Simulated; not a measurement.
# Ge2Pr, PBE: a self-consistent calculation at fixed positions

Program: an electronic-structure code (development build), plane waves with its own PAW datasets. The cell is a known structure type with other elements put in, then strained and with its atoms displaced. It was generated, and needn't be a real material.

## Input

Lengths are in Å, energies in eV and positions fractional. Keys for the starting density, mixing and convergence are left out.

```yaml
crystal:
  lattice:
    - [1.906647, 3.367053, -0.087894]
    - [-2.056935, 3.453822, -0.042833]
    - [-0.045948, -0.07696, 4.160081]
  atoms:
    - { symbol: Ge, position: [0.318568, 0.353265, 0.514566] }
    - { symbol: Ge, position: [0.634945, 0.644678, 0.50163] }
    - { symbol: Pr, position: [0.98702, 0.082343, 0.039379] }
kpoints:
  mp_grid: { grid: [5, 5, 4], shift: [0.0, 0.0, 0.0] }
magnetization:
  spin_polarized: false
scf:
  occupations: { method: fermi_dirac }
  lower_state_search: "off"
hamiltonian:
  pseudopotentials: { kind: paw }
  xc: pbe
basis:
  ecutwfc: 420
```

## Result

- Free energy: -15524.1396 eV per cell, -5174.7132 eV per atom (its zero depends on the PAW datasets)
- Energy extrapolated to zero smearing: -15523.9757 eV per cell
- Valence electrons: 41
- k-points at the start of the run: 51
- Spin: not polarised

Electrons near each atom are the smooth valence density's integral over a sphere (radii in Å: Ge 1.40, Pr 1.40). The spheres may overlap, only waves up to 11 Å⁻¹ are summed, and the values aren't ionic charges.

| Atom | Electrons |
|---|---|
| Ge 1 | 13.67 |
| Ge 2 | 13.69 |
| Pr 3 | 10.61 |

Long-wave Fourier components of the smooth valence density, as the integral over the cell of the density times exp(-iG·r), in electrons:

| h k l | d, Å | Re | Im |
|---|---|---|---|
| 0 0 1 | 4.157 | -14.7 | -0.87 |
| 0 1 0 | 3.492 | -6.93 | -3.50 |
| 1 1 0 | 3.406 | -0.83 | -3.90 |
| 1 0 0 | 3.359 | -4.68 | -1.12 |
| 1 1 -1 | 2.686 | 11.1 | 0.48 |
| 0 1 1 | 2.675 | 14.9 | -3.72 |
| 0 1 -1 | 2.672 | 14.9 | -0.62 |
| 1 0 -1 | 2.664 | 13.4 | 3.30 |
| 1 1 1 | 2.586 | 8.44 | -2.21 |
| 1 0 1 | 2.564 | 14.3 | 0.26 |
| 0 0 2 | 2.079 | 17.1 | -2.74 |
| 1 2 0 | 2.009 | 15.1 | 0.22 |
| 1 -1 0 | 1.980 | 16.2 | 3.31 |
| 2 1 0 | 1.933 | 15.2 | 3.29 |

This state isn't known to be the ground state. Spin polarisation was switched off, and a magnetic state may lie much lower.
